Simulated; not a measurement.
# Br8Te2, r2SCANh: a self-consistent calculation at fixed positions

Program: an electronic-structure code (development build), plane waves with its own PAW datasets. The cell is a known structure type with other elements put in, then strained and with its atoms displaced. It was generated, and needn't be a real material.

## Input

Lengths are in Å, energies in eV and positions fractional. Keys for the starting density, mixing and convergence are left out.

```yaml
crystal:
  lattice:
    - [-4.495276, 4.485722, 4.024705]
    - [4.495354, -4.471531, 4.008902]
    - [4.533502, 4.509757, -4.008815]
  atoms:
    - { symbol: Br, position: [0.354618, 0.760918, 0.593559] }
    - { symbol: Br, position: [0.789534, 0.728594, 0.420878] }
    - { symbol: Br, position: [0.714888, 0.759053, 0.975644] }
    - { symbol: Br, position: [0.76501, 0.331887, 0.06404] }
    - { symbol: Br, position: [0.650876, 0.220271, 0.451439] }
    - { symbol: Br, position: [0.224194, 0.658572, 0.954062] }
    - { symbol: Br, position: [0.267578, 0.194622, 0.018858] }
    - { symbol: Br, position: [0.224594, 0.259789, 0.563387] }
    - { symbol: Te, position: [0.105959, 0.879188, 0.296162] }
    - { symbol: Te, position: [0.860783, 0.107087, 0.745271] }
kpoints:
  mp_grid: { grid: [2, 2, 2], shift: [0, 0, 0] }
magnetization:
  spin_polarized: false
scf:
  occupations: { method: fermi_dirac }
hamiltonian:
  pseudopotentials: { kind: paw }
  xc: r2scanh
basis:
  ecutwfc: 500
```

## Result

The hybrid ran on the mesh above. Its free energy and density were then corrected to a 3×3×3 mesh, by adding the change that an r2SCAN run showed between the two meshes.

- Free energy: -36331.1861 eV per cell, -3633.1186 eV per atom (its zero depends on the PAW datasets)
- Valence electrons: 88
- k-points at the start of the run: 8
- Spin: not polarised

Electrons near each atom are the smooth valence density's integral over a sphere (radii in Å: Br 1.40, Te 1.40). The spheres may overlap, only waves up to 11 Å⁻¹ are summed, and the values aren't ionic charges.

| Atom | Electrons |
|---|---|
| Br 1 | 5.92 |
| Br 2 | 5.99 |
| Br 3 | 5.95 |
| Br 4 | 5.93 |
| Br 5 | 5.94 |
| Br 6 | 5.93 |
| Br 7 | 5.96 |
| Br 8 | 6.01 |
| Te 9 | 13.64 |
| Te 10 | 13.53 |

Long-wave Fourier components of the smooth valence density, as its integral over the cell times exp(-iG·r), in electrons:

| h k l | d, Å | Re | Im |
|---|---|---|---|
| 0 0 1 | 6.399 | -2.50 | 1.11 |
| 1 -1 0 | 6.346 | 3.18 | -0.97 |
| 1 0 0 | 6.002 | 14.2 | 1.89 |
| 1 0 -1 | 6.002 | 7.61 | 4.15 |
| 0 1 0 | 6.002 | 16.9 | 1.06 |
| 0 1 -1 | 5.981 | -19.1 | -2.45 |
| 1 -1 -1 | 4.514 | 27.2 | 4.53 |
| 1 -1 1 | 4.498 | -28.3 | 0.63 |
| 1 1 -1 | 4.017 | -3.31 | -3.03 |
| 0 1 1 | 3.618 | 5.46 | 0.05 |
| 1 0 1 | 3.614 | -7.31 | -0.86 |
| 1 0 -2 | 3.613 | -12.6 | -7.86 |
| 0 1 -2 | 3.604 | -5.40 | -4.79 |
| 2 -1 -1 | 3.598 | 8.14 | 6.66 |

This state isn't known to be the ground state.
